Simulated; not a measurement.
# Pt4As8, PBE: a self-consistent calculation at fixed positions

Program: an electronic-structure code (development build), plane waves with its own PAW datasets. The system is an isolated atom, molecule or cluster in a periodic box.

## Input

Lengths are in Å, energies in eV and positions fractional. Keys for the starting density, mixing and convergence are left out.

```yaml
crystal:
  lattice:
    - [13.789129, 0.0, 0.0]
    - [0.0, 12.893185, 0.0]
    - [0.0, 0.0, 14.220062]
  atoms:
    - { symbol: Pt, position: [0.55306369, 0.507774924, 0.566078325] }
    - { symbol: As, position: [0.594375105, 0.329870726, 0.56783858] }
    - { symbol: As, position: [0.506077972, 0.685478842, 0.560447474] }
    - { symbol: As, position: [0.622557066, 0.515697441, 0.714826887] }
    - { symbol: As, position: [0.399026615, 0.448369031, 0.617321403] }
    - { symbol: As, position: [0.705914764, 0.567486394, 0.508214185] }
    - { symbol: As, position: [0.479467932, 0.501064061, 0.416982239] }
    - { symbol: Pt, position: [0.589556168, 0.516016215, 0.285173113] }
    - { symbol: Pt, position: [0.294085236, 0.579418884, 0.673267794] }
    - { symbol: As, position: [0.340515054, 0.679204751, 0.541548957] }
    - { symbol: Pt, position: [0.329784872, 0.314521158, 0.530628585] }
    - { symbol: As, position: [0.662227902, 0.648157819, 0.375073063] }
kpoints:
  mp_grid: { grid: [1, 1, 1], shift: [0.0, 0.0, 0.0] }
magnetization:
  spin_polarized: false
scf:
  occupations: { method: fermi_dirac }
  lower_state_search: "off"
hamiltonian:
  pseudopotentials: { kind: paw }
  xc: pbe
basis:
  ecutwfc: 420
```

## Result

- Free energy: -88928.2066 eV per cell, -7410.6839 eV per atom (its zero depends on the PAW datasets)
- Energy extrapolated to zero smearing: -88927.9793 eV per cell
- Valence electrons: 192
- k-points at the start of the run: 1
- Spin: not polarised

Electrons near each atom are the smooth valence density's integral over a sphere (radii in Å: Pt 1.40, As 1.40). The spheres may overlap, only waves up to 11 Å⁻¹ are summed, and the values aren't ionic charges.

| Atom | Electrons |
|---|---|
| Pt 1 | 17.68 |
| As 2 | 13.74 |
| As 3 | 14.07 |
| As 4 | 13.81 |
| As 5 | 14.29 |
| As 6 | 14.12 |
| As 7 | 13.97 |
| Pt 8 | 16.89 |
| Pt 9 | 16.92 |
| As 10 | 14.04 |
| Pt 11 | 16.75 |
| As 12 | 14.10 |

Long-wave Fourier components of the smooth valence density, as its integral over the cell times exp(-iG·r), in electrons:

| h k l | d, Å | Re | Im |
|---|---|---|---|
| 0 0 1 | 14.220 | -138 | 31.4 |
| 1 0 0 | 13.789 | -128 | 5.44 |
| 0 1 0 | 12.893 | -141 | 23.3 |
| 1 0 1 | 9.899 | 119 | -13.5 |
| 1 0 -1 | 9.899 | 65.5 | 18.4 |
| 0 1 1 | 9.552 | 98.6 | -35.6 |
| 0 1 -1 | 9.552 | 91.2 | 8.07 |
| 1 1 0 | 9.418 | 86.6 | -24.6 |
| 1 -1 0 | 9.418 | 104 | -1.32 |
| 1 1 1 | 7.852 | -78.5 | 35.9 |
| 1 1 -1 | 7.852 | -33.1 | -10.4 |
| 1 -1 1 | 7.852 | -87.6 | -6.91 |
| 1 -1 -1 | 7.852 | -57.6 | 3.04 |
| 0 0 2 | 7.110 | 42.5 | -46.6 |

This state isn't known to be the ground state.
